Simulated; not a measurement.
# Li2GeSeO6, r2SCAN with spin-orbit coupling: a self-consistent calculation at fixed positions

Program: an electronic-structure code (development build), plane waves with its own PAW datasets. The cell is a known structure type with other elements put in, then strained and with its atoms displaced. It was generated, and needn't be a real material.

## Input

Lengths are in Å, energies in eV and positions fractional. Keys for the starting density, mixing and convergence are left out.

```yaml
crystal:
  lattice:
    - [2.425613, 4.142904, -0.023812]
    - [-2.298067, 4.069266, 0.000937]
    - [-0.066187, -2.750021, 4.646581]
  atoms:
    - { symbol: Li, position: [0.305689, 0.290863, 0.906158] }
    - { symbol: Li, position: [0.024816, 0.014418, 0.084621] }
    - { symbol: Ge, position: [0.484812, 0.525822, 0.528242] }
    - { symbol: Se, position: [0.832335, 0.838634, 0.488127] }
    - { symbol: O, position: [0.879333, 0.617588, 0.733327] }
    - { symbol: O, position: [0.251555, 0.880191, 0.734814] }
    - { symbol: O, position: [0.607393, 0.211237, 0.750598] }
    - { symbol: O, position: [0.027317, 0.46718, 0.237967] }
    - { symbol: O, position: [0.716776, 0.094409, 0.240263] }
    - { symbol: O, position: [0.497453, 0.698582, 0.291549] }
kpoints:
  mp_grid: { grid: [5, 5, 4], shift: [0.5, 0.0, 0.5] }
magnetization:
  noncollinear: true
  spin_orbit: true
scf:
  occupations: { method: fermi_dirac }
hamiltonian:
  pseudopotentials: { kind: paw_fr }
  xc: r2scan
basis:
  ecutwfc: 500
```

## Result

- Free energy: -13593.6234 eV per cell, -1359.3623 eV per atom (its zero depends on the PAW datasets)
- Energy extrapolated to zero smearing: -13593.6234 eV per cell
- Valence electrons: 72
- k-points at the start of the run: 50
- Spin: spinor wavefunctions, with every site's spin moment under 0.01 μB

Electrons near each atom are the smooth valence density's integral over a sphere (radii in Å: Li 1.40, Ge 1.40, Se 1.40, O 0.95). The spheres may overlap, only waves up to 11 Å⁻¹ are summed, and the values aren't ionic charges.

| Atom | Electrons |
|---|---|
| Li 1 | 4.13 |
| Li 2 | 3.85 |
| Ge 3 | 14.69 |
| Se 4 | 17.09 |
| O 5 | 5.81 |
| O 6 | 5.87 |
| O 7 | 5.74 |
| O 8 | 5.76 |
| O 9 | 5.70 |
| O 10 | 5.91 |

Long-wave Fourier components of the smooth valence density, as its integral over the cell times exp(-iG·r), in electrons:

| h k l | d, Å | Re | Im |
|---|---|---|---|
| 0 0 1 | 4.639 | -21.9 | 1.29 |
| 1 0 0 | 3.963 | -4.76 | 12.8 |
| 1 1 -1 | 3.942 | -4.00 | -9.66 |
| 0 1 0 | 3.885 | -3.84 | 12.6 |
| 1 0 -1 | 3.582 | 2.58 | -7.47 |
| 1 1 0 | 3.527 | 4.02 | 10.5 |
| 0 1 -1 | 3.484 | 5.19 | -14.9 |
| 1 1 -2 | 2.661 | 5.96 | 12.2 |
| 1 0 1 | 2.651 | 9.42 | -11.4 |
| 0 1 1 | 2.644 | 5.22 | -13.1 |
| 2 1 -1 | 2.400 | 9.42 | 0.98 |
| 1 -1 0 | 2.361 | 9.38 | 1.04 |
| 1 2 -1 | 2.336 | 10.8 | -1.83 |
| 1 0 -2 | 2.324 | -2.06 | 3.47 |

This state isn't known to be the ground state.
